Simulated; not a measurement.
# TlSc6B2, PBE: a self-consistent calculation at fixed positions

Program: an electronic-structure code (development build), plane waves with its own PAW datasets. The cell is a crystal's, with a point defect. It was generated, and needn't be a real material.

## Input

Lengths are in Å, energies in eV and positions fractional. Keys for the starting density, mixing and convergence are left out.

```yaml
crystal:
  lattice:
    - [9.005304, 0.032696, -0.128053]
    - [0.016348, 4.641949, 0.07712]
    - [-0.064027, 0.07712, 4.648601]
  atoms:
    - { symbol: Tl, position: [0.483153, 0.051164, 0.976863] }
    - { symbol: Sc, position: [0.983884, 0.462552, 0.527] }
    - { symbol: Sc, position: [0.526045, 0.342984, 0.558198] }
    - { symbol: Sc, position: [0.249923, 0.022834, 0.455954] }
    - { symbol: Sc, position: [0.738852, 0.963229, 0.483726] }
    - { symbol: Sc, position: [0.209857, 0.501649, 0.008091] }
    - { symbol: Sc, position: [0.766476, 0.493252, 0.9661] }
    - { symbol: B, position: [0.254459, 0.460349, 0.467596] }
    - { symbol: B, position: [0.744145, 0.532942, 0.54238] }
kpoints:
  mp_grid: { grid: [2, 4, 4], shift: [0.0, 0.5, 0.5] }
magnetization:
  spin_polarized: false
scf:
  occupations: { method: fermi_dirac }
  lower_state_search: "off"
hamiltonian:
  pseudopotentials: { kind: paw }
  xc: pbe
basis:
  ecutwfc: 420
```

## Result

- Free energy: -24567.0707 eV per cell, -2729.6745 eV per atom (its zero depends on the PAW datasets)
- Energy extrapolated to zero smearing: -24566.9526 eV per cell
- Valence electrons: 85
- k-points at the start of the run: 16
- Spin: not polarised

Electrons near each atom are the smooth valence density's integral over a sphere (radii in Å: Tl 1.40, Sc 1.40, B 1.15). The spheres may overlap, only waves up to 11 Å⁻¹ are summed, and the values aren't ionic charges.

| Atom | Electrons |
|---|---|
| Tl 1 | 11.55 |
| Sc 2 | 9.68 |
| Sc 3 | 9.99 |
| Sc 4 | 9.74 |
| Sc 5 | 9.80 |
| Sc 6 | 9.60 |
| Sc 7 | 9.79 |
| B 8 | 2.93 |
| B 9 | 3.28 |

Long-wave Fourier components of the smooth valence density, as its integral over the cell times exp(-iG·r), in electrons:

| h k l | d, Å | Re | Im |
|---|---|---|---|
| 1 0 0 | 9.002 | -9.20 | 1.67 |
| 0 0 1 | 4.645 | -10.9 | 4.25 |
| 0 1 0 | 4.640 | -8.46 | -11.7 |
| 2 0 0 | 4.501 | -11.0 | -2.48 |
| 1 0 -1 | 4.176 | -0.89 | -0.46 |
| 1 1 0 | 4.138 | -17.8 | 4.60 |
| 1 -1 0 | 4.111 | -12.5 | -10.2 |
| 1 0 1 | 4.082 | -10.8 | -5.77 |
| 0 1 1 | 3.339 | -3.45 | -1.43 |
| 2 0 -1 | 3.279 | -0.61 | -4.36 |
| 2 1 0 | 3.244 | -0.80 | -7.00 |
| 0 1 -1 | 3.229 | -8.25 | 8.63 |
| 2 -1 0 | 3.218 | 0.61 | 11.7 |
| 2 0 1 | 3.188 | -1.03 | 7.00 |

This state isn't known to be the ground state.
